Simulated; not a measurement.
# PbTiO3, r2SCAN with spin-orbit coupling: a self-consistent calculation at fixed positions

Program: an electronic-structure code (development build), plane waves with its own PAW datasets. The cell is strained, with displaced atoms. It was generated, and needn't be a real material.

## Input

Lengths are in Å, energies in eV and positions fractional. Keys for the starting density, mixing and convergence are left out.

```yaml
crystal:
  lattice:
    - [3.983145, -0.039432, 0.076114]
    - [-0.039432, 3.827079, -0.020743]
    - [0.081508, -0.022212, 4.154361]
  atoms:
    - { symbol: Pb, position: [0.991439, 0.033956, 0.013113] }
    - { symbol: Ti, position: [0.515476, 0.50542, 0.547621], spin: 1, spin_axis: [0.01962, -0.00535, 0.99979] }
    - { symbol: O, position: [0.513513, 0.476005, 0.126298] }
    - { symbol: O, position: [0.502875, 0.009072, 0.5992] }
    - { symbol: O, position: [0.994004, 0.480889, 0.622786] }
kpoints:
  mp_grid: { grid: [5, 5, 4], shift: [0.0, 0.0, 0.0] }
magnetization:
  noncollinear: true
  spin_orbit: true
scf:
  occupations: { method: fermi_dirac, width: 0.0659 }
hamiltonian:
  pseudopotentials: { kind: paw_fr }
  xc: r2scan
basis:
  ecutwfc: 500
```

## Result

- Free energy: -16101.1398 eV per cell, -3220.2280 eV per atom (its zero depends on the PAW datasets)
- Energy extrapolated to zero smearing: -16101.1398 eV per cell
- Valence electrons: 44
- k-points at the start of the run: 100
- Spin: spinor wavefunctions, with every site's spin moment under 0.01 μB

Electrons near each atom are the smooth valence density's integral over a sphere (radii in Å: Pb 1.40, Ti 1.40, O 0.95). The spheres may overlap, only waves up to 11 Å⁻¹ are summed, and the values aren't ionic charges.

| Atom | Electrons |
|---|---|
| Pb 1 | 11.84 |
| Ti 2 | 12.11 |
| O 3 | 5.74 |
| O 4 | 5.77 |
| O 5 | 5.73 |

Long-wave Fourier components of the smooth valence density, as the integral over the cell of the density times exp(-iG·r), in electrons:

| h k l | d, Å | Re | Im |
|---|---|---|---|
| 0 0 1 | 4.152 | -3.13 | 4.70 |
| 1 0 0 | 3.980 | -4.29 | 2.07 |
| 0 1 0 | 3.826 | -4.41 | -3.29 |
| 1 0 1 | 2.930 | 11.2 | 0.82 |
| 0 1 -1 | 2.828 | 10.1 | -1.55 |
| 1 0 -1 | 2.819 | 10.9 | -1.18 |
| 0 1 1 | 2.800 | 9.65 | -1.52 |
| 1 -1 0 | 2.786 | 8.94 | 0.53 |
| 1 1 0 | 2.731 | 9.02 | -2.00 |
| 1 -1 1 | 2.351 | 7.55 | -5.05 |
| 1 1 1 | 2.302 | 8.59 | -5.84 |
| 1 -1 -1 | 2.278 | 8.21 | 6.96 |
| 1 1 -1 | 2.262 | 7.26 | 6.16 |
| 0 0 2 | 2.076 | 9.66 | -13.1 |

This state isn't known to be the ground state.
